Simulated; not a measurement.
# Sr3V2O8, r2SCAN: a self-consistent calculation at fixed positions

Program: an electronic-structure code (development build), plane waves with its own PAW datasets. The cell is strained, with displaced atoms. It was generated, and needn't be a real material.

## Input

Lengths are in Å, energies in eV and positions fractional. Keys for the starting density, mixing and convergence are left out.

```yaml
crystal:
  lattice:
    - [2.88518643, 1.5301627, 6.68733817]
    - [-2.75258734, 1.5348913, 6.63056574]
    - [0.07039463, -3.3559184, 6.72940123]
  atoms:
    - { symbol: Sr, position: [0.99322166, 0.99336899, 0.00706712] }
    - { symbol: Sr, position: [0.80059779, 0.79415906, 0.80685353] }
    - { symbol: Sr, position: [0.19129384, 0.20037822, 0.21336311] }
    - { symbol: V, position: [0.57345306, 0.60054179, 0.60333098] }
    - { symbol: V, position: [0.39536447, 0.40117966, 0.42454387] }
    - { symbol: O, position: [0.65279373, 0.67914397, 0.69608259] }
    - { symbol: O, position: [0.32169949, 0.33266653, 0.32513391] }
    - { symbol: O, position: [0.70922808, 0.24465238, 0.73806372] }
    - { symbol: O, position: [0.75200963, 0.70317072, 0.25800423] }
    - { symbol: O, position: [0.25976514, 0.73869555, 0.7148415] }
    - { symbol: O, position: [0.29517236, 0.7448122, 0.26242552] }
    - { symbol: O, position: [0.79176681, 0.24967537, 0.25846307] }
    - { symbol: O, position: [0.26338251, 0.26780682, 0.77109442] }
kpoints:
  mp_grid: { grid: [4, 4, 4], shift: [0.5, 0.5, 0.0] }
magnetization:
  spin_polarized: false
scf:
  occupations: { method: gaussian, width: 0.0156 }
  lower_state_search: "off"
hamiltonian:
  pseudopotentials: { kind: paw }
  xc: r2scan
basis:
  ecutwfc: 500
```

## Result

- Free energy: -21065.8672 eV per cell, -1620.4513 eV per atom (its zero depends on the PAW datasets)
- Energy extrapolated to zero smearing: -21065.8672 eV per cell
- Valence electrons: 104
- k-points at the start of the run: 32
- Spin: not polarised

Electrons near each atom are the smooth valence density's integral over a sphere (radii in Å: Sr 1.40, V 1.40, O 0.95). The spheres may overlap, only waves up to 11 Å⁻¹ are summed, and the values aren't ionic charges.

| Atom | Electrons |
|---|---|
| Sr 1 | 8.00 |
| Sr 2 | 8.00 |
| Sr 3 | 8.02 |
| V 4 | 16.32 |
| V 5 | 15.25 |
| O 6 | 5.76 |
| O 7 | 5.80 |
| O 8 | 5.80 |
| O 9 | 5.82 |
| O 10 | 6.05 |
| O 11 | 5.82 |
| O 12 | 5.68 |
| O 13 | 5.79 |

Long-wave Fourier components of the smooth valence density, as its integral over the cell times exp(-iG·r), in electrons:

| h k l | d, Å | Re | Im |
|---|---|---|---|
| 1 1 1 | 6.679 | 0.36 | 0.51 |
| 0 0 1 | 4.780 | -12.8 | 1.05 |
| 1 0 0 | 4.745 | -13.7 | -1.64 |
| 0 1 0 | 4.712 | -13.6 | 0.34 |
| 1 0 1 | 4.448 | 9.37 | -1.87 |
| 0 1 1 | 4.382 | 7.06 | -0.44 |
| 1 1 0 | 4.343 | 8.35 | -1.11 |
| 1 1 2 | 3.550 | -14.2 | -0.93 |
| 2 1 1 | 3.501 | -15.5 | -2.01 |
| 1 2 1 | 3.443 | -15.9 | 0.85 |
| 2 2 2 | 3.340 | -22.9 | 0.90 |
| 2 1 2 | 3.148 | 22.5 | 1.02 |
| 1 2 2 | 3.093 | 19.3 | -0.57 |
| 2 2 1 | 3.056 | 19.9 | 2.55 |

This state isn't known to be the ground state.
